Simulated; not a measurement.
# B3N6NaSr4S, r2SCAN: a self-consistent calculation at fixed positions

Program: an electronic-structure code (development build), plane waves with its own PAW datasets. The cell is a crystal's, with a point defect. It was generated, and needn't be a real material.

## Input

Lengths are in Å, energies in eV and positions fractional. Keys for the starting density, mixing and convergence are left out.

```yaml
crystal:
  lattice:
    - [-3.924388, 3.837626, 3.835256]
    - [3.930358, -4.012441, 4.016041]
    - [3.969023, 4.057076, -4.010072]
  atoms:
    - { symbol: B, position: [0.004176, 0.495573, 0.510571] }
    - { symbol: B, position: [0.488207, 0.980708, 0.469467] }
    - { symbol: B, position: [0.495436, 0.532778, 0.00989] }
    - { symbol: "N", position: [0.034585, 0.3276, 0.333245] }
    - { symbol: "N", position: [0.312356, 0.001693, 0.340201] }
    - { symbol: "N", position: [0.998749, 0.680278, 0.679433] }
    - { symbol: "N", position: [0.709358, 0.035211, 0.695529] }
    - { symbol: "N", position: [0.320486, 0.337169, 0.988668] }
    - { symbol: "N", position: [0.648352, 0.664942, 0.99718] }
    - { symbol: Na, position: [0.031098, 0.00615, 0.993348] }
    - { symbol: Sr, position: [0.498115, 0.479927, 0.495281] }
    - { symbol: Sr, position: [0.458474, 0.979506, 0.980783] }
    - { symbol: Sr, position: [0.001681, 0.013393, 0.517769] }
    - { symbol: Sr, position: [0.010075, 0.535724, 0.027487] }
    - { symbol: S, position: [0.188762, 0.507286, 0.736685] }
kpoints:
  mp_grid: { grid: [4, 3, 3], shift: [0.0, 0.5, 0.5] }
magnetization:
  spin_polarized: false
scf:
  occupations: { method: methfessel_paxton, width: 0.0856 }
  lower_state_search: "off"
hamiltonian:
  pseudopotentials: { kind: paw }
  xc: r2scan
basis:
  ecutwfc: 500
```

## Result

- Free energy: -19400.8693 eV per cell, -1293.3913 eV per atom (its zero depends on the PAW datasets)
- Energy extrapolated to zero smearing: -19400.8706 eV per cell
- Valence electrons: 94
- k-points at the start of the run: 19
- Spin: not polarised

Electrons near each atom are the smooth valence density's integral over a sphere (radii in Å: B 1.15, N 1.02, Na 1.40, Sr 1.40, S 1.32). The spheres may overlap, only waves up to 11 Å⁻¹ are summed, and the values aren't ionic charges.

| Atom | Electrons |
|---|---|
| B 1 | 4.41 |
| B 2 | 3.85 |
| B 3 | 5.03 |
| N 4 | 4.89 |
| N 5 | 5.12 |
| N 6 | 5.00 |
| N 7 | 4.76 |
| N 8 | 5.02 |
| N 9 | 5.30 |
| Na 10 | 8.38 |
| Sr 11 | 8.01 |
| Sr 12 | 8.08 |
| Sr 13 | 8.05 |
| Sr 14 | 8.09 |
| S 15 | 6.11 |

Long-wave Fourier components of the smooth valence density, as its integral over the cell times exp(-iG·r), in electrons:

| h k l | d, Å | Re | Im |
|---|---|---|---|
| 0 1 -1 | 5.691 | 5.52 | 6.23 |
| 0 0 1 | 5.614 | 6.47 | 5.92 |
| 0 1 0 | 5.572 | 1.47 | 0.61 |
| 1 0 -1 | 5.561 | 1.97 | -4.49 |
| 1 -1 0 | 5.550 | 5.98 | 2.65 |
| 1 0 0 | 5.443 | 9.08 | -9.98 |
| 1 -1 -1 | 3.950 | 3.34 | -0.30 |
| 1 -1 1 | 3.944 | -3.63 | -2.53 |
| 1 1 -1 | 3.923 | 4.63 | -4.32 |
| 0 1 -2 | 3.279 | -3.57 | -2.96 |
| 1 1 -2 | 3.262 | -5.19 | -5.09 |
| 1 -2 1 | 3.256 | -2.67 | -0.47 |
| 1 0 -2 | 3.255 | -9.19 | 3.52 |
| 0 2 -1 | 3.254 | -6.67 | -5.28 |

This state isn't known to be the ground state.
